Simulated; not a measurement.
# Zr3Bi, a composed functional: a self-consistent calculation at fixed positions

Program: an electronic-structure code (development build), plane waves with its own PAW datasets. The cell is a known structure type with other elements put in, at an estimated volume. It was generated, and needn't be a real material.

## Input

Lengths are in Å, energies in eV and positions fractional. Keys for the starting density, mixing and convergence are left out.

```yaml
crystal:
  lattice:
    - [4.617764, 0.0, 0.0]
    - [0.0, 4.617764, 0.0]
    - [0.0, 0.0, 4.617764]
  atoms:
    - { symbol: Zr, position: [0.0, 0.5, 0.5] }
    - { symbol: Zr, position: [0.5, 0.0, 0.5] }
    - { symbol: Zr, position: [0.5, 0.5, 0.0] }
    - { symbol: Bi, position: [0.0, 0.0, 0.0] }
kpoints:
  mp_grid: { grid: [4, 4, 4], shift: [0.0, 0.0, 0.0] }
magnetization:
  spin_polarized: false
scf:
  occupations: { method: gaussian, width: 0.1421 }
  lower_state_search: "off"
hamiltonian:
  pseudopotentials: { kind: paw }
  xc: { exchange: r2scan, correlation: pbe }
basis:
  ecutwfc: 500
```

## Result

- Free energy: -24993.5168 eV per cell, -6248.3792 eV per atom (its zero depends on the PAW datasets)
- Energy extrapolated to zero smearing: -24993.4842 eV per cell
- Valence electrons: 51
- k-points at the start of the run: 10
- Spin: not polarised

Electrons near each atom are the smooth valence density's integral over a sphere (radii in Å: Zr 1.40, Bi 1.40). The spheres may overlap, only waves up to 11 Å⁻¹ are summed, and the values aren't ionic charges.

| Atom | Electrons |
|---|---|
| Zr 1 | 9.94 |
| Zr 2 | 9.94 |
| Zr 3 | 9.94 |
| Bi 4 | 12.98 |

Long-wave Fourier components of the smooth valence density, as its integral over the cell times exp(-iG·r), in electrons:

| h k l | d, Å | Re | Im |
|---|---|---|---|
| 0 0 1 | 4.618 | 2.41 | 0.00 |
| 0 1 0 | 4.618 | 2.41 | 0.00 |
| 1 0 0 | 4.618 | 2.41 | 0.00 |
| 0 1 1 | 3.265 | 2.32 | 0.00 |
| 0 1 -1 | 3.265 | 2.32 | 0.00 |
| 1 0 1 | 3.265 | 2.32 | 0.00 |
| 1 0 -1 | 3.265 | 2.32 | 0.00 |
| 1 1 0 | 3.265 | 2.32 | 0.00 |
| 1 -1 0 | 3.265 | 2.32 | 0.00 |
| 1 1 1 | 2.666 | 22.0 | 0.00 |
| 1 1 -1 | 2.666 | 22.0 | 0.00 |
| 1 -1 1 | 2.666 | 22.0 | 0.00 |
| 1 -1 -1 | 2.666 | 22.0 | 0.00 |
| 0 0 2 | 2.309 | 17.8 | 0.00 |

This state isn't known to be the ground state.
